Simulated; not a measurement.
# MnO3Y, LDA +U: a self-consistent calculation at fixed positions

Program: an electronic-structure code (development build), plane waves with its own PAW datasets. The cell is a known structure type with other elements put in, at an estimated volume. It was generated, and needn't be a real material.

## Input

Lengths are in Å, energies in eV and positions fractional. Keys for the starting density, mixing and convergence are left out.

```yaml
crystal:
  lattice:
    - [3.9825415, 0.0, 0.0]
    - [0.0, 3.9825415, 0.0]
    - [0.0, 0.0, 3.9825415]
  atoms:
    - { symbol: Mn, position: [0.0, 0.0, 0.0], spin: 4.0 }
    - { symbol: O, position: [0.5, 0.0, 0.0] }
    - { symbol: O, position: [0.0, 0.5, 0.0] }
    - { symbol: O, position: [0.0, 0.0, 0.5] }
    - { symbol: "Y", position: [0.5, 0.5, 0.5] }
kpoints:
  mp_grid: { grid: [5, 5, 5], shift: [0.5, 0.5, 0.5] }
magnetization:
  spin_polarized: true
scf:
  occupations: { method: fermi_dirac, width: 0.0526 }
hamiltonian:
  pseudopotentials: { kind: paw }
  xc: lda
  hubbard:
    projectors: all-electron-ortho-atomic
    sites: [{ species: Mn, l: d, u_eff: 5.81 }]
basis:
  ecutwfc: 420
```

## Result

- Free energy: -9253.6621 eV per cell, -1850.7324 eV per atom (its zero depends on the PAW datasets)
- Energy extrapolated to zero smearing: -9253.6595 eV per cell
- Valence electrons: 44
- k-points at the start of the run: 10
- Spin: collinear
- Total spin moment of the cell: about 4.0 μB

Electrons near each atom are the smooth valence density's integral over a sphere (radii in Å: Mn 1.40, O 0.95, Y 1.40). The spheres may overlap, only waves up to 11 Å⁻¹ are summed, and the values aren't ionic charges. The spin moments are the program's own, from other spheres that don't overlap.

| Atom | Electrons | Spin moment, μB |
|---|---|---|
| Mn 1 | 15.09 | 3.60 |
| O 2 | 5.62 | -0.07 |
| O 3 | 5.62 | -0.07 |
| O 4 | 5.62 | -0.07 |
| Y 5 | 8.50 | 0.02 |

Eigenvalues of the Hubbard occupation matrices (spin up; spin down):

- Mn 1 3d: 0.80 0.80 1.00 1.00 1.00; 0.06 0.06 0.06 0.16 0.16

Long-wave Fourier components of the smooth valence density, as the integral over the cell of the density times exp(-iG·r), in electrons:

| h k l | d, Å | Re | Im |
|---|---|---|---|
| 0 0 1 | 3.982 | 10.2 | 0.00 |
| 0 1 0 | 3.982 | 10.2 | 0.00 |
| 1 0 0 | 3.982 | 10.2 | 0.00 |
| 0 1 1 | 2.816 | 10.3 | 0.00 |
| 0 1 -1 | 2.816 | 10.3 | 0.00 |
| 1 0 1 | 2.816 | 10.3 | 0.00 |
| 1 0 -1 | 2.816 | 10.3 | 0.00 |
| 1 1 0 | 2.816 | 10.3 | 0.00 |
| 1 -1 0 | 2.816 | 10.3 | 0.00 |
| 1 1 1 | 2.299 | -5.83 | 0.00 |
| 1 1 -1 | 2.299 | -5.83 | 0.00 |
| 1 -1 1 | 2.299 | -5.83 | 0.00 |
| 1 -1 -1 | 2.299 | -5.83 | 0.00 |
| 0 0 2 | 1.991 | 19.2 | 0.00 |

This state isn't known to be the ground state.
